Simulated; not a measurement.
# Br4VTl3, r2SCAN: a self-consistent calculation at fixed positions

Program: an electronic-structure code (development build), plane waves with its own PAW datasets. The cell is a known structure type with other elements put in, then strained and with its atoms displaced. It was generated, and needn't be a real material.

## Input

Lengths are in Å, energies in eV and positions fractional. Keys for the starting density, mixing and convergence are left out.

```yaml
crystal:
  lattice:
    - [-4.009115, 4.014728, 4.025996]
    - [4.004643, -4.020562, 4.027358]
    - [4.040085, 4.051532, -4.031829]
  atoms:
    - { symbol: Br, position: [0.342993, 0.323105, 0.358305] }
    - { symbol: Br, position: [0.657324, 0.999606, 0.001426] }
    - { symbol: Br, position: [0.990474, 0.022585, 0.660328] }
    - { symbol: Br, position: [0.988338, 0.640854, 0.993064] }
    - { symbol: V, position: [0.016723, 0.002056, 0.016971] }
    - { symbol: Tl, position: [0.986082, 0.478099, 0.508688] }
    - { symbol: Tl, position: [0.511695, 0.022897, 0.522969] }
    - { symbol: Tl, position: [0.485921, 0.492437, 0.977543] }
kpoints:
  mp_grid: { grid: [3, 3, 3], shift: [0.0, 0.5, 0.0] }
magnetization:
  spin_polarized: false
scf:
  occupations: { method: fermi_dirac, width: 0.0284 }
  lower_state_search: "off"
hamiltonian:
  pseudopotentials: { kind: paw }
  xc: r2scan
basis:
  ecutwfc: 500
```

## Result

- Free energy: -48467.8204 eV per cell, -6058.4775 eV per atom (its zero depends on the PAW datasets)
- Energy extrapolated to zero smearing: -48467.8035 eV per cell
- Valence electrons: 80
- k-points at the start of the run: 14
- Spin: not polarised

Electrons near each atom are the smooth valence density's integral over a sphere (radii in Å: Br 1.40, V 1.40, Tl 1.40). The spheres may overlap, only waves up to 11 Å⁻¹ are summed, and the values aren't ionic charges.

| Atom | Electrons |
|---|---|
| Br 1 | 6.20 |
| Br 2 | 6.13 |
| Br 3 | 6.12 |
| Br 4 | 6.15 |
| V 5 | 12.23 |
| Tl 6 | 11.15 |
| Tl 7 | 11.17 |
| Tl 8 | 11.15 |

Long-wave Fourier components of the smooth valence density, as its integral over the cell times exp(-iG·r), in electrons:

| h k l | d, Å | Re | Im |
|---|---|---|---|
| 0 0 1 | 5.718 | 5.18 | 2.97 |
| 0 1 -1 | 5.703 | 4.42 | 5.53 |
| 1 0 0 | 5.695 | 5.52 | 0.33 |
| 1 0 -1 | 5.695 | 5.98 | 0.26 |
| 0 1 0 | 5.688 | 5.67 | -5.04 |
| 1 -1 0 | 5.674 | 5.27 | -0.29 |
| 1 -1 1 | 4.033 | 25.3 | -1.81 |
| 1 1 -1 | 4.027 | 26.7 | 1.01 |
| 1 -1 -1 | 4.022 | 27.4 | 1.00 |
| 0 1 -2 | 3.301 | -0.69 | 11.0 |
| 1 0 1 | 3.297 | -0.31 | 3.77 |
| 1 0 -2 | 3.297 | -1.12 | 10.4 |
| 1 1 -2 | 3.295 | -0.38 | 6.40 |
| 0 1 1 | 3.293 | -0.01 | 8.93 |

This state isn't known to be the ground state.
